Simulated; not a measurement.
# Pd3Sc, LDA: a self-consistent calculation at fixed positions

Program: an electronic-structure code (development build), plane waves with its own PAW datasets. The cell matches entry 1523652 of the Crystallography Open Database, at 1.032 times its volume per atom.

## Input

Lengths are in Å, energies in eV and positions fractional. Keys for the starting density, mixing and convergence are left out.

```yaml
crystal:
  lattice:
    - [4.02411244, 0.0, 0.0]
    - [0.0, 4.02411244, 0.0]
    - [0.0, 0.0, 4.02411244]
  atoms:
    - { symbol: Pd, position: [0.0, 0.5, 0.5] }
    - { symbol: Pd, position: [0.5, 0.0, 0.5] }
    - { symbol: Pd, position: [0.5, 0.5, 0.0] }
    - { symbol: Sc, position: [0.0, 0.0, 0.0] }
kpoints:
  mp_grid: { grid: [5, 5, 5], shift: [0.0, 0.0, 0.0] }
magnetization:
  spin_polarized: false
scf:
  occupations: { method: fermi_dirac }
hamiltonian:
  pseudopotentials: { kind: paw }
  xc: lda
basis:
  ecutwfc: 420
```

## Result

- Free energy: -22626.1641 eV per cell, -5656.5410 eV per atom (its zero depends on the PAW datasets)
- Energy extrapolated to zero smearing: -22626.1200 eV per cell
- Valence electrons: 65
- k-points at the start of the run: 10
- Spin: not polarised

Electrons near each atom are the smooth valence density's integral over a sphere (radii in Å: Pd 1.40, Sc 1.40). The spheres may overlap, only waves up to 11 Å⁻¹ are summed, and the values aren't ionic charges.

| Atom | Electrons |
|---|---|
| Pd 1 | 17.34 |
| Pd 2 | 17.34 |
| Pd 3 | 17.34 |
| Sc 4 | 9.64 |

Long-wave Fourier components of the smooth valence density, as its integral over the cell times exp(-iG·r), in electrons:

| h k l | d, Å | Re | Im |
|---|---|---|---|
| 0 0 1 | 4.024 | -6.25 | 0.00 |
| 0 1 0 | 4.024 | -6.25 | 0.00 |
| 1 0 0 | 4.024 | -6.25 | 0.00 |
| 0 1 1 | 2.845 | -5.13 | 0.00 |
| 0 1 -1 | 2.845 | -5.13 | 0.00 |
| 1 0 1 | 2.845 | -5.13 | 0.00 |
| 1 0 -1 | 2.845 | -5.13 | 0.00 |
| 1 1 0 | 2.845 | -5.13 | 0.00 |
| 1 -1 0 | 2.845 | -5.13 | 0.00 |
| 1 1 1 | 2.323 | 31.9 | 0.00 |
| 1 1 -1 | 2.323 | 31.9 | 0.00 |
| 1 -1 1 | 2.323 | 31.9 | 0.00 |
| 1 -1 -1 | 2.323 | 31.9 | 0.00 |
| 0 0 2 | 2.012 | 26.4 | 0.00 |

This state isn't known to be the ground state.
